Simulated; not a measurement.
# ZnAgF3CdCN2, r2SCAN: a self-consistent calculation at fixed positions

Program: an electronic-structure code (development build), plane waves with its own PAW datasets. The cell is a stack of two films. It was generated, and needn't be a real material.

## Input

Lengths are in Å, energies in eV and positions fractional. Keys for the starting density, mixing and convergence are left out.

```yaml
crystal:
  lattice:
    - [3.728644, 0.047389, 0.01522]
    - [-0.068731, -5.582503, 0.001169]
    - [0.025191, -0.001334, 6.335806]
  atoms:
    - { symbol: Zn, position: [0.30431, 0.789976, 0.119515] }
    - { symbol: Ag, position: [0.747483, 0.264225, 0.093457] }
    - { symbol: F, position: [0.271672, 0.516645, 0.363192] }
    - { symbol: F, position: [0.779275, 0.79016, 0.111547] }
    - { symbol: F, position: [0.277732, 0.031368, 0.349991] }
    - { symbol: Cd, position: [0.071895, 0.801798, 0.780783] }
    - { symbol: C, position: [0.585467, 0.271386, 0.767487] }
    - { symbol: "N", position: [0.607354, 0.050787, 0.711981] }
    - { symbol: "N", position: [0.567783, 0.508505, 0.829972] }
kpoints:
  mp_grid: { grid: [5, 3, 3], shift: [0.5, 0.5, 0.5] }
magnetization:
  spin_polarized: false
scf:
  occupations: { method: fermi_dirac }
  lower_state_search: "off"
hamiltonian:
  pseudopotentials: { kind: paw }
  xc: r2scan
basis:
  ecutwfc: 500
```

## Result

- Free energy: -22644.0329 eV per cell, -2516.0037 eV per atom (its zero depends on the PAW datasets)
- Energy extrapolated to zero smearing: -22644.0302 eV per cell
- Valence electrons: 86
- k-points at the start of the run: 23
- Spin: not polarised

Electrons near each atom are the smooth valence density's integral over a sphere (radii in Å: Zn 1.40, Ag 1.40, F 0.96, Cd 1.40, C 1.06, N 1.02). The spheres may overlap, only waves up to 11 Å⁻¹ are summed, and the values aren't ionic charges.

| Atom | Electrons |
|---|---|
| Zn 1 | 11.95 |
| Ag 2 | 17.90 |
| F 3 | 6.65 |
| F 4 | 6.81 |
| F 5 | 6.67 |
| Cd 6 | 18.58 |
| C 7 | 4.62 |
| N 8 | 5.12 |
| N 9 | 4.98 |

Long-wave Fourier components of the smooth valence density, as its integral over the cell times exp(-iG·r), in electrons:

| h k l | d, Å | Re | Im |
|---|---|---|---|
| 0 0 1 | 6.336 | 23.6 | -2.25 |
| 0 1 0 | 5.581 | 7.47 | 11.4 |
| 0 1 1 | 4.189 | -9.28 | 4.88 |
| 0 1 -1 | 4.187 | 9.87 | -0.53 |
| 1 0 0 | 3.728 | 0.57 | -1.64 |
| 1 0 1 | 3.224 | -1.28 | 23.1 |
| 1 0 -1 | 3.202 | 3.08 | 7.84 |
| 0 0 2 | 3.168 | -15.8 | -7.77 |
| 1 -1 0 | 3.136 | -18.2 | -15.9 |
| 1 1 0 | 3.065 | 26.1 | 9.56 |
| 1 -1 1 | 2.818 | 3.53 | 1.61 |
| 1 -1 -1 | 2.804 | -24.2 | -9.92 |
| 0 2 0 | 2.791 | -19.5 | 11.4 |
| 1 1 1 | 2.766 | 1.32 | 1.16 |

This state isn't known to be the ground state.
